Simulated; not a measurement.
# Ba3Cr2O8, PBE: a self-consistent calculation at fixed positions

Program: an electronic-structure code (development build), plane waves with its own PAW datasets. The cell is disordered. It was generated, and needn't be a real material.

## Input

Lengths are in Å, energies in eV and positions fractional. Keys for the starting density, mixing and convergence are left out.

```yaml
crystal:
  lattice:
    - [6.071793, -0.34385, -0.373456]
    - [-0.186816, 6.053021, -0.12338]
    - [0.536004, 1.169059, 5.596244]
  atoms:
    - { symbol: Ba, position: [0.220067, 0.990243, 0.895063] }
    - { symbol: Ba, position: [0.881756, 0.013458, 0.400522] }
    - { symbol: Ba, position: [0.888813, 0.466945, 0.91287] }
    - { symbol: Cr, position: [0.619707, 0.546892, 0.456061] }
    - { symbol: Cr, position: [0.710848, 0.926169, 0.922268] }
    - { symbol: O, position: [0.252426, 0.364542, 0.140357] }
    - { symbol: O, position: [0.45638, 0.109895, 0.475888] }
    - { symbol: O, position: [0.479167, 0.826272, 0.583174] }
    - { symbol: O, position: [0.011871, 0.542198, 0.457862] }
    - { symbol: O, position: [0.498681, 0.629823, 0.840015] }
    - { symbol: O, position: [0.467879, 0.674509, 0.12729] }
    - { symbol: O, position: [0.637063, 0.217611, 0.667257] }
    - { symbol: O, position: [0.23631, 0.38568, 0.438798] }
  symmetry: { detect: false, time_reversal: true }
kpoints:
  mp_grid: { grid: [3, 3, 3], shift: [0.0, 0.5, 0.0] }
magnetization:
  spin_polarized: true
scf:
  occupations: { method: fermi_dirac }
  lower_state_search: "off"
hamiltonian:
  pseudopotentials: { kind: paw }
  xc: pbe
basis:
  ecutwfc: 420
```

## Result

- Free energy: -29127.2605 eV per cell, -2240.5585 eV per atom (its zero depends on the PAW datasets)
- Energy extrapolated to zero smearing: -29127.1578 eV per cell
- Valence electrons: 106
- k-points at the start of the run: 14
- Spin: collinear
- Total spin moment of the cell: about 0.0 μB

Electrons near each atom are the smooth valence density's integral over a sphere (radii in Å: Ba 1.40, Cr 1.40, O 0.95). The spheres may overlap, only waves up to 11 Å⁻¹ are summed, and the values aren't ionic charges. The spin moments are the program's own, from other spheres that don't overlap.

| Atom | Electrons | Spin moment, μB |
|---|---|---|
| Ba 1 | 7.43 | 0.02 |
| Ba 2 | 7.47 | 0.01 |
| Ba 3 | 7.48 | -0.01 |
| Cr 4 | 13.01 | -2.95 |
| Cr 5 | 13.23 | 2.93 |
| O 6 | 5.40 | -0.01 |
| O 7 | 5.42 | -0.23 |
| O 8 | 5.51 | 0.10 |
| O 9 | 5.45 | 0.04 |
| O 10 | 5.49 | 0.08 |
| O 11 | 5.48 | 0.06 |
| O 12 | 5.57 | -0.10 |
| O 13 | 5.33 | -0.09 |

Long-wave Fourier components of the smooth valence density, as its integral over the cell times exp(-iG·r), in electrons:

| h k l | d, Å | Re | Im |
|---|---|---|---|
| 1 0 0 | 6.066 | -19.3 | 12.3 |
| 0 1 0 | 5.933 | -5.07 | 6.05 |
| 0 0 1 | 5.644 | -8.15 | 5.86 |
| 0 1 1 | 4.524 | 7.08 | 17.9 |
| 1 -1 0 | 4.449 | 8.46 | 14.9 |
| 1 0 1 | 4.213 | -3.72 | -6.37 |
| 1 1 0 | 4.060 | -8.27 | -4.80 |
| 1 0 -1 | 4.056 | 15.1 | 4.61 |
| 0 1 -1 | 3.759 | 13.7 | -3.33 |
| 1 -1 -1 | 3.696 | -1.74 | 22.1 |
| 1 1 1 | 3.560 | 1.83 | 1.02 |
| 1 -1 1 | 3.322 | 5.22 | 1.74 |
| 1 1 -1 | 3.083 | -3.62 | -0.25 |
| 2 0 0 | 3.033 | 1.47 | -8.24 |

This state isn't known to be the ground state.
